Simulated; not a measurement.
# BiRbF6, PBE with spin-orbit coupling: a self-consistent calculation at fixed positions

Program: an electronic-structure code (development build), plane waves with its own PAW datasets. The cell is strained, with displaced atoms. It was generated, and needn't be a real material.

## Input

Lengths are in Å, energies in eV and positions fractional. Keys for the starting density, mixing and convergence are left out.

```yaml
crystal:
  lattice:
    - [3.877708, 2.229342, 2.64416]
    - [-3.867668, 2.234807, 2.624811]
    - [0.009753, -4.455374, 2.627048]
  atoms:
    - { symbol: Bi, position: [0.991945, 0.01749, 0.997975] }
    - { symbol: Rb, position: [0.504288, 0.508427, 0.539088] }
    - { symbol: F, position: [0.724946, 0.76766, 0.09158] }
    - { symbol: F, position: [0.121928, 0.704634, 0.7976] }
    - { symbol: F, position: [0.802296, 0.107584, 0.709896] }
    - { symbol: F, position: [0.277552, 0.225009, 0.914778] }
    - { symbol: F, position: [0.893508, 0.260582, 0.188541] }
    - { symbol: F, position: [0.199016, 0.917391, 0.284136] }
kpoints:
  mp_grid: { grid: [4, 4, 4], shift: [0.5, 0.5, 0.5] }
magnetization:
  noncollinear: true
  spin_orbit: true
scf:
  occupations: { method: fermi_dirac }
hamiltonian:
  pseudopotentials: { kind: paw_fr }
  xc: pbe
basis:
  ecutwfc: 420
```

## Result

- Free energy: -20553.2719 eV per cell, -2569.1590 eV per atom (its zero depends on the PAW datasets)
- Energy extrapolated to zero smearing: -20553.2719 eV per cell
- Valence electrons: 66
- k-points at the start of the run: 32
- Spin: spinor wavefunctions, with every site's spin moment under 0.01 μB

Electrons near each atom are the smooth valence density's integral over a sphere (radii in Å: Bi 1.40, Rb 1.40, F 0.96). The spheres may overlap, only waves up to 11 Å⁻¹ are summed, and the values aren't ionic charges.

| Atom | Electrons |
|---|---|
| Bi 1 | 14.92 |
| Rb 2 | 7.44 |
| F 3 | 6.75 |
| F 4 | 6.70 |
| F 5 | 6.81 |
| F 6 | 6.81 |
| F 7 | 6.99 |
| F 8 | 6.77 |

Long-wave Fourier components of the smooth valence density, as its integral over the cell times exp(-iG·r), in electrons:

| h k l | d, Å | Re | Im |
|---|---|---|---|
| 1 0 0 | 5.122 | 16.5 | 0.20 |
| 0 1 0 | 5.104 | 14.8 | -1.80 |
| 0 0 1 | 5.098 | 17.3 | 1.68 |
| 1 -1 0 | 3.873 | 13.8 | 2.47 |
| 0 1 -1 | 3.866 | 11.4 | 1.30 |
| 1 0 -1 | 3.861 | 12.6 | 1.57 |
| 1 0 1 | 3.407 | 16.3 | -1.08 |
| 1 1 0 | 3.403 | 17.1 | -1.46 |
| 0 1 1 | 3.393 | 13.4 | -4.22 |
| 1 -1 1 | 3.090 | 8.30 | 0.44 |
| 1 1 -1 | 3.082 | 9.75 | -1.88 |
| 1 -1 -1 | 3.077 | 12.8 | 2.47 |
| 1 1 1 | 2.632 | -19.5 | 0.66 |
| 2 0 0 | 2.561 | -6.18 | 0.59 |

This state isn't known to be the ground state.
